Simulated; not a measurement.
# Cs4Sn2As4, PBE: a self-consistent calculation at fixed positions

Program: an electronic-structure code (development build), plane waves with its own PAW datasets. The cell is strained, with displaced atoms. It was generated, and needn't be a real material.

## Input

Lengths are in Å, energies in eV and positions fractional. Keys for the starting density, mixing and convergence are left out.

```yaml
crystal:
  lattice:
    - [0.011595, 0.003869, 7.137725]
    - [7.516509, -3.992053, 3.578932]
    - [7.420259, 3.831599, -3.554489]
  atoms:
    - { symbol: Cs, position: [0.354576, 0.002825, 0.711883] }
    - { symbol: Cs, position: [0.681213, 0.99825, 0.284396] }
    - { symbol: Cs, position: [0.209143, 0.658241, 0.030915] }
    - { symbol: Cs, position: [0.798905, 0.318231, 0.950974] }
    - { symbol: Sn, position: [0.276683, 0.481683, 0.538904] }
    - { symbol: Sn, position: [0.764752, 0.488105, 0.539434] }
    - { symbol: As, position: [0.312132, 0.758509, 0.385534] }
    - { symbol: As, position: [0.692566, 0.214032, 0.602979] }
    - { symbol: As, position: [0.172812, 0.396999, 0.786895] }
    - { symbol: As, position: [0.825192, 0.57557, 0.210168] }
kpoints:
  mp_grid: { grid: [4, 3, 3], shift: [0.5, 0.5, 0.5] }
magnetization:
  spin_polarized: false
scf:
  occupations: { method: fermi_dirac }
  lower_state_search: "off"
hamiltonian:
  pseudopotentials: { kind: paw }
  xc: pbe
basis:
  ecutwfc: 420
```

## Result

- Free energy: -54159.1568 eV per cell, -5415.9157 eV per atom (its zero depends on the PAW datasets)
- Energy extrapolated to zero smearing: -54159.1486 eV per cell
- Valence electrons: 124
- k-points at the start of the run: 18
- Spin: not polarised

Electrons near each atom are the smooth valence density's integral over a sphere (radii in Å: Cs 1.40, Sn 1.40, As 1.40). The spheres may overlap, only waves up to 11 Å⁻¹ are summed, and the values aren't ionic charges.

| Atom | Electrons |
|---|---|
| Cs 1 | 6.69 |
| Cs 2 | 6.68 |
| Cs 3 | 6.69 |
| Cs 4 | 6.71 |
| Sn 5 | 12.26 |
| Sn 6 | 12.34 |
| As 7 | 14.04 |
| As 8 | 13.98 |
| As 9 | 14.14 |
| As 10 | 13.82 |

Long-wave Fourier components of the smooth valence density, as its integral over the cell times exp(-iG·r), in electrons:

| h k l | d, Å | Re | Im |
|---|---|---|---|
| 0 1 1 | 7.467 | 41.5 | -1.48 |
| 0 1 0 | 6.994 | -37.0 | -4.57 |
| 0 0 1 | 6.871 | -28.4 | 5.93 |
| 1 1 0 | 6.448 | 3.11 | 0.77 |
| 1 0 -1 | 6.432 | 1.44 | -0.36 |
| 1 0 0 | 5.277 | -1.20 | 0.94 |
| 1 1 -1 | 5.271 | -4.75 | 1.22 |
| 1 2 0 | 4.341 | 23.8 | 6.13 |
| 1 -1 -1 | 4.334 | 20.3 | -1.69 |
| 1 1 1 | 4.285 | -23.3 | -4.21 |
| 1 0 -2 | 4.272 | -29.5 | -0.24 |
| 0 2 1 | 4.242 | -25.9 | 0.96 |
| 0 1 2 | 4.160 | -25.7 | 6.72 |
| 1 2 1 | 4.089 | 6.38 | -1.31 |

This state isn't known to be the ground state.
